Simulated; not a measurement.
# Cs2FeF6Na, r2SCAN: a self-consistent calculation at fixed positions

Program: an electronic-structure code (development build), plane waves with its own PAW datasets. The cell is strained, with displaced atoms. It was generated, and needn't be a real material.

## Input

Lengths are in Å, energies in eV and positions fractional. Keys for the starting density, mixing and convergence are left out.

```yaml
crystal:
  lattice:
    - [-0.138772, 4.230322, 4.183795]
    - [4.195374, -0.184017, 4.22904]
    - [4.170356, 4.250548, -0.158998]
  atoms:
    - { symbol: Cs, position: [0.246733, 0.236461, 0.254523] }
    - { symbol: Cs, position: [0.748354, 0.728556, 0.754737] }
    - { symbol: Fe, position: [0.995528, 0.999393, 0.977912] }
    - { symbol: F, position: [0.792842, 0.208911, 0.227413] }
    - { symbol: F, position: [0.21193, 0.791203, 0.222047] }
    - { symbol: F, position: [0.230588, 0.766229, 0.769901] }
    - { symbol: F, position: [0.750803, 0.223987, 0.801922] }
    - { symbol: F, position: [0.218387, 0.251378, 0.770945] }
    - { symbol: F, position: [0.758147, 0.788042, 0.207603] }
    - { symbol: Na, position: [0.528807, 0.473683, 0.459865] }
kpoints:
  mp_grid: { grid: [4, 4, 4], shift: [0.0, 0.5, 0.5] }
magnetization:
  spin_polarized: false
scf:
  occupations: { method: cold, width: 0.0623 }
  lower_state_search: "off"
hamiltonian:
  pseudopotentials: { kind: paw }
  xc: r2scan
basis:
  ecutwfc: 500
```

## Result

- Free energy: -22213.8917 eV per cell, -2221.3892 eV per atom (its zero depends on the PAW datasets)
- Energy extrapolated to zero smearing: -22213.8899 eV per cell
- Valence electrons: 85
- k-points at the start of the run: 32
- Spin: not polarised

Electrons near each atom are the smooth valence density's integral over a sphere (radii in Å: Cs 1.40, Fe 1.40, F 0.96, Na 1.40). The spheres may overlap, only waves up to 11 Å⁻¹ are summed, and the values aren't ionic charges.

| Atom | Electrons |
|---|---|
| Cs 1 | 6.73 |
| Cs 2 | 6.72 |
| Fe 3 | 16.31 |
| F 4 | 6.74 |
| F 5 | 6.71 |
| F 6 | 6.72 |
| F 7 | 6.75 |
| F 8 | 6.71 |
| F 9 | 6.73 |
| Na 10 | 8.35 |

Long-wave Fourier components of the smooth valence density, as the integral over the cell of the density times exp(-iG·r), in electrons:

| h k l | d, Å | Re | Im |
|---|---|---|---|
| 0 1 0 | 5.047 | 12.3 | -1.39 |
| 0 0 1 | 5.010 | 13.6 | -0.14 |
| 1 0 0 | 4.981 | 11.8 | 1.85 |
| 1 1 1 | 4.768 | 10.2 | 0.44 |
| 1 0 1 | 4.326 | 23.4 | 3.31 |
| 1 1 0 | 4.281 | 23.3 | 0.59 |
| 0 1 1 | 4.249 | 22.7 | 0.78 |
| 0 1 -1 | 3.119 | 15.0 | 1.32 |
| 1 -1 0 | 3.092 | 14.3 | -0.56 |
| 1 0 -1 | 3.059 | 13.3 | -0.88 |
| 1 2 1 | 2.974 | 12.5 | 5.35 |
| 1 1 2 | 2.974 | 12.5 | 8.42 |
| 2 1 1 | 2.972 | 13.0 | 0.41 |
| 1 -1 1 | 2.659 | 2.79 | 1.97 |

This state isn't known to be the ground state. Spin polarisation was switched off, and a magnetic state may lie much lower.
